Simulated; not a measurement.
# F8Ag4Pd, PBE: a self-consistent calculation at fixed positions

Program: an electronic-structure code (development build), plane waves with its own PAW datasets. The cell is a crystal's, with a point defect. It was generated, and needn't be a real material.

## Input

Lengths are in Å, energies in eV and positions fractional. Keys for the starting density, mixing and convergence are left out.

```yaml
crystal:
  lattice:
    - [5.924173, 0.100584, -0.080198]
    - [0.105335, 6.114576, -0.148897]
    - [-0.073472, -0.130256, 5.262882]
  atoms:
    - { symbol: F, position: [0.294086, 0.858603, 0.228358] }
    - { symbol: F, position: [0.179216, 0.126566, 0.678375] }
    - { symbol: F, position: [0.805383, 0.621953, 0.823725] }
    - { symbol: F, position: [0.709734, 0.344689, 0.294424] }
    - { symbol: F, position: [0.714416, 0.148903, 0.807404] }
    - { symbol: F, position: [0.83718, 0.893217, 0.327175] }
    - { symbol: F, position: [0.196789, 0.36925, 0.184032] }
    - { symbol: F, position: [0.313553, 0.658813, 0.663297] }
    - { symbol: Ag, position: [0.00076, 0.012167, 0.993181] }
    - { symbol: Ag, position: [0.513543, 0.022415, 0.487413] }
    - { symbol: Ag, position: [0.48695, 0.507583, 0.041168] }
    - { symbol: Ag, position: [0.003674, 0.512343, 0.48221] }
    - { symbol: Pd, position: [0.476543, 0.409134, 0.544336] }
kpoints:
  mp_grid: { grid: [3, 3, 4], shift: [0.0, 0.5, 0.0] }
magnetization:
  spin_polarized: false
scf:
  occupations: { method: fermi_dirac }
  lower_state_search: "off"
hamiltonian:
  pseudopotentials: { kind: paw }
  xc: pbe
basis:
  ecutwfc: 420
```

## Result

- Free energy: -43790.2412 eV per cell, -3368.4801 eV per atom (its zero depends on the PAW datasets)
- Energy extrapolated to zero smearing: -43790.0324 eV per cell
- Valence electrons: 150
- k-points at the start of the run: 19
- Spin: not polarised

Electrons near each atom are the smooth valence density's integral over a sphere (radii in Å: F 0.96, Ag 1.40, Pd 1.40). The spheres may overlap, only waves up to 11 Å⁻¹ are summed, and the values aren't ionic charges.

| Atom | Electrons |
|---|---|
| F 1 | 6.63 |
| F 2 | 6.61 |
| F 3 | 6.60 |
| F 4 | 6.72 |
| F 5 | 6.64 |
| F 6 | 6.62 |
| F 7 | 6.67 |
| F 8 | 6.71 |
| Ag 9 | 17.80 |
| Ag 10 | 18.03 |
| Ag 11 | 17.97 |
| Ag 12 | 17.88 |
| Pd 13 | 17.60 |

Long-wave Fourier components of the smooth valence density, as its integral over the cell times exp(-iG·r), in electrons:

| h k l | d, Å | Re | Im |
|---|---|---|---|
| 0 1 0 | 6.106 | -12.1 | -11.1 |
| 1 0 0 | 5.920 | -12.2 | -2.67 |
| 0 0 1 | 5.257 | -17.3 | -3.41 |
| 1 1 0 | 4.323 | 16.4 | 12.3 |
| 1 -1 0 | 4.182 | 10.9 | -4.07 |
| 0 1 -1 | 4.083 | 6.51 | 4.42 |
| 1 0 -1 | 3.983 | 15.0 | 3.06 |
| 0 1 1 | 3.892 | 9.89 | 6.64 |
| 1 0 1 | 3.881 | 11.8 | 2.20 |
| 1 1 -1 | 3.430 | 37.3 | -13.9 |
| 1 -1 1 | 3.296 | 41.2 | 11.6 |
| 1 1 1 | 3.255 | 38.5 | -11.2 |
| 1 -1 -1 | 3.249 | 36.9 | 4.04 |
| 0 2 0 | 3.053 | 48.8 | 2.07 |

This state isn't known to be the ground state.
